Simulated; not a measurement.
# Zn4Ni4Cu8, PBE: a self-consistent calculation at fixed positions

Program: an electronic-structure code (development build), plane waves with its own PAW datasets. The cell is a slab in vacuum. It was generated, and needn't be a real material.

## Input

Lengths are in Å, energies in eV and positions fractional. Keys for the starting density, mixing and convergence are left out.

```yaml
crystal:
  lattice:
    - [3.74038, 0.0, 0.0]
    - [-0.075531, 5.192696, 0.0]
    - [0.0, 0.0, 17.884526]
  atoms:
    - { symbol: Zn, position: [0.914459, 0.40212, 0.034297] }
    - { symbol: Zn, position: [0.921525, 0.836572, 0.181815] }
    - { symbol: Zn, position: [0.017841, 0.35888, 0.322844] }
    - { symbol: Zn, position: [0.946656, 0.91064, 0.473082] }
    - { symbol: Ni, position: [0.060823, 0.875992, 0.038775] }
    - { symbol: Ni, position: [0.915316, 0.400376, 0.186797] }
    - { symbol: Ni, position: [0.936589, 0.870877, 0.315089] }
    - { symbol: Ni, position: [0.99784, 0.33415, 0.467301] }
    - { symbol: Cu, position: [0.447771, 0.634624, 0.10764] }
    - { symbol: Cu, position: [0.488274, 0.077427, 0.245176] }
    - { symbol: Cu, position: [0.491647, 0.575233, 0.412891] }
    - { symbol: Cu, position: [0.415695, 0.120583, 0.573831] }
    - { symbol: Cu, position: [0.386522, 0.137155, 0.108211] }
    - { symbol: Cu, position: [0.438255, 0.611642, 0.255014] }
    - { symbol: Cu, position: [0.538922, 0.154244, 0.398952] }
    - { symbol: Cu, position: [0.55575, 0.634103, 0.539598] }
kpoints:
  mp_grid: { grid: [5, 4, 1], shift: [0.0, 0.5, 0.0] }
magnetization:
  spin_polarized: false
scf:
  occupations: { method: fermi_dirac }
  lower_state_search: "off"
hamiltonian:
  pseudopotentials: { kind: paw }
  xc: pbe
basis:
  ecutwfc: 420
```

## Result

- Free energy: -89630.8048 eV per cell, -5601.9253 eV per atom (its zero depends on the PAW datasets)
- Energy extrapolated to zero smearing: -89630.6831 eV per cell
- Valence electrons: 272
- k-points at the start of the run: 10
- Spin: not polarised

Electrons near each atom are the smooth valence density's integral over a sphere (radii in Å: Zn 1.40, Ni 1.38, Cu 1.40). The spheres may overlap, only waves up to 11 Å⁻¹ are summed, and the values aren't ionic charges.

| Atom | Electrons |
|---|---|
| Zn 1 | 11.14 |
| Zn 2 | 11.73 |
| Zn 3 | 11.53 |
| Zn 4 | 11.42 |
| Ni 5 | 17.51 |
| Ni 6 | 17.72 |
| Ni 7 | 17.64 |
| Ni 8 | 17.74 |
| Cu 9 | 18.77 |
| Cu 10 | 18.75 |
| Cu 11 | 18.73 |
| Cu 12 | 18.09 |
| Cu 13 | 18.70 |
| Cu 14 | 18.79 |
| Cu 15 | 18.84 |
| Cu 16 | 18.39 |

Long-wave Fourier components of the smooth valence density, as its integral over the cell times exp(-iG·r), in electrons:

| h k l | d, Å | Re | Im |
|---|---|---|---|
| 0 0 1 | 17.884 | -37.8 | -136 |
| 0 0 2 | 8.942 | 26.1 | -26.9 |
| 0 0 3 | 5.962 | -26.4 | -16.9 |
| 0 1 0 | 5.193 | -2.18 | -2.39 |
| 0 1 1 | 4.987 | 6.77 | 19.5 |
| 0 1 -1 | 4.987 | 0.57 | 9.40 |
| 0 1 2 | 4.490 | 2.61 | -8.81 |
| 0 1 -2 | 4.490 | -9.44 | -0.40 |
| 0 0 4 | 4.471 | 12.4 | -23.5 |
| 0 1 3 | 3.916 | 8.73 | 13.7 |
| 0 1 -3 | 3.916 | 24.8 | -4.79 |
| 1 0 0 | 3.740 | -27.5 | -2.91 |
| 1 0 1 | 3.661 | 30.8 | -8.29 |
| 1 0 -1 | 3.661 | 25.1 | -18.5 |

This state isn't known to be the ground state.
